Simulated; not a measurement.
# Rh2Cl8Li2, PBE: a self-consistent calculation at fixed positions

Program: an electronic-structure code (development build), plane waves with its own PAW datasets. The cell is a known structure type with other elements put in, then strained and with its atoms displaced. It was generated, and needn't be a real material.

## Input

Lengths are in Å, energies in eV and positions fractional. Keys for the starting density, mixing and convergence are left out.

```yaml
crystal:
  lattice:
    - [0.059239, 6.629957, -0.077287]
    - [6.696401, 0.059239, -0.047537]
    - [3.418694, 3.411052, -5.759707]
  atoms:
    - { symbol: Rh, position: [0.27674, 0.258658, 0.492639] }
    - { symbol: Rh, position: [0.746858, 0.737346, 0.494786] }
    - { symbol: Cl, position: [0.711427, 0.512312, 0.281444] }
    - { symbol: Cl, position: [0.52364, 0.999042, 0.280151] }
    - { symbol: Cl, position: [0.002886, 0.199479, 0.295172] }
    - { symbol: Cl, position: [0.206044, 0.719258, 0.245807] }
    - { symbol: Cl, position: [0.787185, 0.287686, 0.732123] }
    - { symbol: Cl, position: [0.970495, 0.774208, 0.720078] }
    - { symbol: Cl, position: [0.47784, 0.995992, 0.721726] }
    - { symbol: Cl, position: [0.278042, 0.456793, 0.744037] }
    - { symbol: Li, position: [0.989533, 0.019907, 0.98572] }
    - { symbol: Li, position: [0.507593, 0.506172, 0.985417] }
kpoints:
  mp_grid: { grid: [3, 3, 3], shift: [0.5, 0.0, 0.0] }
magnetization:
  spin_polarized: false
scf:
  occupations: { method: fermi_dirac }
  lower_state_search: "off"
hamiltonian:
  pseudopotentials: { kind: paw }
  xc: pbe
basis:
  ecutwfc: 420
```

## Result

- Free energy: -21852.9388 eV per cell, -1821.0782 eV per atom (its zero depends on the PAW datasets)
- Energy extrapolated to zero smearing: -21852.6424 eV per cell
- Valence electrons: 96
- k-points at the start of the run: 14
- Spin: not polarised

Electrons near each atom are the smooth valence density's integral over a sphere (radii in Å: Rh 1.40, Cl 1.28, Li 1.40). The spheres may overlap, only waves up to 11 Å⁻¹ are summed, and the values aren't ionic charges.

| Atom | Electrons |
|---|---|
| Rh 1 | 15.60 |
| Rh 2 | 15.60 |
| Cl 3 | 6.06 |
| Cl 4 | 6.06 |
| Cl 5 | 6.04 |
| Cl 6 | 6.06 |
| Cl 7 | 6.08 |
| Cl 8 | 6.06 |
| Cl 9 | 6.06 |
| Cl 10 | 6.07 |
| Li 11 | 2.38 |
| Li 12 | 2.34 |

Long-wave Fourier components of the smooth valence density, as its integral over the cell times exp(-iG·r), in electrons:

| h k l | d, Å | Re | Im |
|---|---|---|---|
| 0 1 1 | 5.808 | 2.73 | -0.01 |
| 1 0 1 | 5.787 | 2.64 | -1.54 |
| 0 1 0 | 5.737 | -1.52 | -0.89 |
| 0 0 1 | 5.696 | -31.2 | -0.46 |
| 1 0 0 | 5.672 | -2.15 | 1.44 |
| 1 1 1 | 4.752 | 18.4 | -2.02 |
| 1 -1 0 | 4.669 | 18.0 | -2.46 |
| 1 1 2 | 3.697 | -16.0 | -1.00 |
| 1 -1 1 | 3.623 | -18.5 | 2.63 |
| 1 1 0 | 3.602 | -19.2 | 1.31 |
| 1 -1 -1 | 3.599 | -19.9 | 2.68 |
| 0 2 1 | 3.348 | 16.4 | 0.41 |
| 1 0 2 | 3.328 | -3.16 | -0.03 |
| 0 1 2 | 3.323 | 1.54 | -0.70 |

This state isn't known to be the ground state.
